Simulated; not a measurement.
# SnTl2Cl6, r2SCAN: a self-consistent calculation at fixed positions

Program: an electronic-structure code (development build), plane waves with its own PAW datasets. The cell is strained, with displaced atoms. It was generated, and needn't be a real material.

## Input

Lengths are in Å, energies in eV and positions fractional. Keys for the starting density, mixing and convergence are left out.

```yaml
crystal:
  lattice:
    - [0.209425, 5.082124, 5.025462]
    - [5.328888, 0.191888, 5.042999]
    - [5.299644, 5.070417, 0.221132]
  atoms:
    - { symbol: Sn, position: [0.984775, 0.022194, 0.994347] }
    - { symbol: Tl, position: [0.273563, 0.242467, 0.242752] }
    - { symbol: Tl, position: [0.761937, 0.736947, 0.754902] }
    - { symbol: Cl, position: [0.736657, 0.249049, 0.237975] }
    - { symbol: Cl, position: [0.251257, 0.772305, 0.23624] }
    - { symbol: Cl, position: [0.218351, 0.762938, 0.770835] }
    - { symbol: Cl, position: [0.756939, 0.239202, 0.752618] }
    - { symbol: Cl, position: [0.236145, 0.238987, 0.775784] }
    - { symbol: Cl, position: [0.762986, 0.768448, 0.225181] }
kpoints:
  mp_grid: { grid: [3, 3, 3], shift: [0.5, 0.0, 0.0] }
magnetization:
  spin_polarized: false
scf:
  occupations: { method: fermi_dirac }
  lower_state_search: "off"
hamiltonian:
  pseudopotentials: { kind: paw }
  xc: r2scan
basis:
  ecutwfc: 500
```

## Result

- Free energy: -35467.7282 eV per cell, -3940.8587 eV per atom (its zero depends on the PAW datasets)
- Energy extrapolated to zero smearing: -35467.7282 eV per cell
- Valence electrons: 82
- k-points at the start of the run: 14
- Spin: not polarised

Electrons near each atom are the smooth valence density's integral over a sphere (radii in Å: Sn 1.40, Tl 1.40, Cl 1.28). The spheres may overlap, only waves up to 11 Å⁻¹ are summed, and the values aren't ionic charges.

| Atom | Electrons |
|---|---|
| Sn 1 | 12.35 |
| Tl 2 | 11.08 |
| Tl 3 | 11.07 |
| Cl 4 | 6.23 |
| Cl 5 | 6.20 |
| Cl 6 | 6.22 |
| Cl 7 | 6.26 |
| Cl 8 | 6.27 |
| Cl 9 | 6.26 |

Long-wave Fourier components of the smooth valence density, as its integral over the cell times exp(-iG·r), in electrons:

| h k l | d, Å | Re | Im |
|---|---|---|---|
| 1 1 1 | 6.051 | 12.9 | 0.00 |
| 0 1 0 | 5.750 | 13.8 | -1.61 |
| 1 0 0 | 5.734 | 12.5 | 1.21 |
| 0 0 1 | 5.704 | 15.9 | 0.36 |
| 0 1 1 | 5.203 | 2.13 | -2.20 |
| 1 0 1 | 4.975 | 1.89 | 4.63 |
| 1 1 0 | 4.917 | 2.14 | 1.12 |
| 1 2 1 | 3.659 | 16.7 | -1.43 |
| 1 1 2 | 3.658 | 16.8 | -0.99 |
| 2 1 1 | 3.569 | 16.1 | 0.88 |
| 1 -1 0 | 3.536 | 16.2 | -2.05 |
| 1 0 -1 | 3.494 | 16.7 | -3.29 |
| 0 1 -1 | 3.429 | 16.4 | -0.01 |
| 1 2 2 | 3.193 | 5.64 | -0.94 |

This state isn't known to be the ground state.
